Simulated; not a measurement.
# Al4Ni4, r2SCAN0: a self-consistent calculation at fixed positions

Program: an electronic-structure code (development build), plane waves with its own PAW datasets. The cell is strained, with displaced atoms. It was generated, and needn't be a real material.

## Input

Lengths are in Å, energies in eV and positions fractional. Keys for the starting density, mixing and convergence are left out.

```yaml
crystal:
  lattice:
    - [2.857916, 2.892434, -2.893739]
    - [-2.855514, 2.871968, 2.875676]
    - [2.869396, -0.007831, 2.897388]
  atoms:
    - { symbol: Al, position: [0.039839, 0.983468, 0.967224] }
    - { symbol: Al, position: [0.523763, 0.48846, 0.993174] }
    - { symbol: Al, position: [0.787147, 0.253583, 0.513572] }
    - { symbol: Al, position: [0.225593, 0.754475, 0.531063] }
    - { symbol: Ni, position: [0.254109, 0.256465, 0.452177] }
    - { symbol: Ni, position: [0.750871, 0.750193, 0.521009] }
    - { symbol: Ni, position: [0.512151, 0.00771, 0.968722] }
    - { symbol: Ni, position: [0.983213, 0.507387, 0.954268] }
kpoints:
  mp_grid: { grid: [2, 2, 3], shift: [0, 0, 0] }
magnetization:
  spin_polarized: false
scf:
  occupations: { method: fermi_dirac, width: 0.1452 }
hamiltonian:
  pseudopotentials: { kind: paw }
  xc: r2scan0
basis:
  ecutwfc: 500
```

## Result

The hybrid ran on the mesh above. Its free energy and density were then corrected to a 4×4×5 mesh, by adding the change that an r2SCAN run showed between the two meshes.

- Free energy: -25534.5692 eV per cell, -3191.8212 eV per atom (its zero depends on the PAW datasets)
- Valence electrons: 84
- k-points at the start of the run: 8
- Spin: not polarised

Electrons near each atom are the smooth valence density's integral over a sphere (radii in Å: Al 1.40, Ni 1.38). The spheres may overlap, only waves up to 11 Å⁻¹ are summed, and the values aren't ionic charges.

| Atom | Electrons |
|---|---|
| Al 1 | 2.63 |
| Al 2 | 2.52 |
| Al 3 | 2.59 |
| Al 4 | 2.62 |
| Ni 5 | 18.01 |
| Ni 6 | 18.09 |
| Ni 7 | 18.02 |
| Ni 8 | 18.22 |

Long-wave Fourier components of the smooth valence density, as its integral over the cell times exp(-iG·r), in electrons:

| h k l | d, Å | Re | Im |
|---|---|---|---|
| 1 0 0 | 4.711 | 0.23 | 2.73 |
| 0 1 0 | 4.689 | -0.62 | 0.03 |
| 0 0 1 | 4.078 | -0.11 | 5.61 |
| 1 -1 0 | 4.060 | 0.12 | -2.48 |
| 1 0 -1 | 3.097 | 6.17 | 0.40 |
| 0 1 1 | 3.081 | -5.31 | -1.48 |
| 0 1 -1 | 3.073 | 6.93 | 0.44 |
| 1 0 1 | 3.070 | -6.85 | 3.36 |
| 1 -1 -1 | 2.891 | -51.3 | 6.67 |
| 1 1 0 | 2.882 | -52.0 | 1.69 |
| 1 -1 1 | 2.863 | -49.8 | -10.7 |
| 2 -1 0 | 2.455 | 0.22 | -4.43 |
| 1 -2 0 | 2.445 | -1.03 | 2.13 |
| 1 1 -1 | 2.358 | 0.05 | 3.65 |

This state isn't known to be the ground state.
